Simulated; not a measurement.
# In2Br6, r2SCAN: a self-consistent calculation at fixed positions

Program: an electronic-structure code (development build), plane waves with its own PAW datasets. The cell is strained, with displaced atoms. It was generated, and needn't be a real material.

## Input

Lengths are in Å, energies in eV and positions fractional. Keys for the starting density, mixing and convergence are left out.

```yaml
crystal:
  lattice:
    - [6.827618, -0.032997, -0.031861]
    - [3.442707, -6.01337, 0.023291]
    - [2.247451, 0.031547, -6.360681]
  atoms:
    - { symbol: In, position: [0.169292, 0.675633, 0.996943] }
    - { symbol: In, position: [0.830694, 0.350988, 0.005028] }
    - { symbol: Br, position: [0.224868, 0.00882, 0.761522] }
    - { symbol: Br, position: [0.762134, 0.998894, 0.262001] }
    - { symbol: Br, position: [0.935347, 0.645471, 0.750134] }
    - { symbol: Br, position: [0.432253, 0.660883, 0.237841] }
    - { symbol: Br, position: [0.062278, 0.348418, 0.243263] }
    - { symbol: Br, position: [0.573736, 0.333843, 0.766022] }
kpoints:
  mp_grid: { grid: [3, 3, 3], shift: [0.0, 0.5, 0.0] }
magnetization:
  spin_polarized: false
scf:
  occupations: { method: fermi_dirac }
  lower_state_search: "off"
hamiltonian:
  pseudopotentials: { kind: paw }
  xc: r2scan
basis:
  ecutwfc: 500
```

## Result

- Free energy: -27988.7634 eV per cell, -3498.5954 eV per atom (its zero depends on the PAW datasets)
- Energy extrapolated to zero smearing: -27988.7634 eV per cell
- Valence electrons: 68
- k-points at the start of the run: 14
- Spin: not polarised

Electrons near each atom are the smooth valence density's integral over a sphere (radii in Å: In 1.40, Br 1.40). The spheres may overlap, only waves up to 11 Å⁻¹ are summed, and the values aren't ionic charges.

| Atom | Electrons |
|---|---|
| In 1 | 11.20 |
| In 2 | 11.28 |
| Br 3 | 6.08 |
| Br 4 | 6.04 |
| Br 5 | 6.08 |
| Br 6 | 6.09 |
| Br 7 | 6.09 |
| Br 8 | 6.06 |

Long-wave Fourier components of the smooth valence density, as the integral over the cell of the density times exp(-iG·r), in electrons:

| h k l | d, Å | Re | Im |
|---|---|---|---|
| 0 0 1 | 6.350 | 23.3 | -0.17 |
| 0 1 0 | 5.996 | -12.5 | 0.43 |
| 1 1 0 | 5.697 | 11.0 | -1.11 |
| 1 0 0 | 5.633 | 11.8 | 0.36 |
| 1 1 1 | 5.037 | 9.35 | -1.61 |
| 1 0 1 | 5.037 | 11.5 | -0.37 |
| 0 1 -1 | 4.389 | -10.8 | 0.50 |
| 0 1 1 | 4.331 | -10.0 | 0.59 |
| 1 1 -1 | 3.732 | 9.77 | -1.34 |
| 1 0 -1 | 3.696 | 6.14 | -0.90 |
| 1 2 0 | 3.415 | -14.9 | 2.77 |
| 1 -1 0 | 3.374 | -16.1 | -1.30 |
| 2 1 1 | 3.360 | 16.8 | -1.56 |
| 1 2 1 | 3.244 | 3.92 | 2.70 |

This state isn't known to be the ground state.
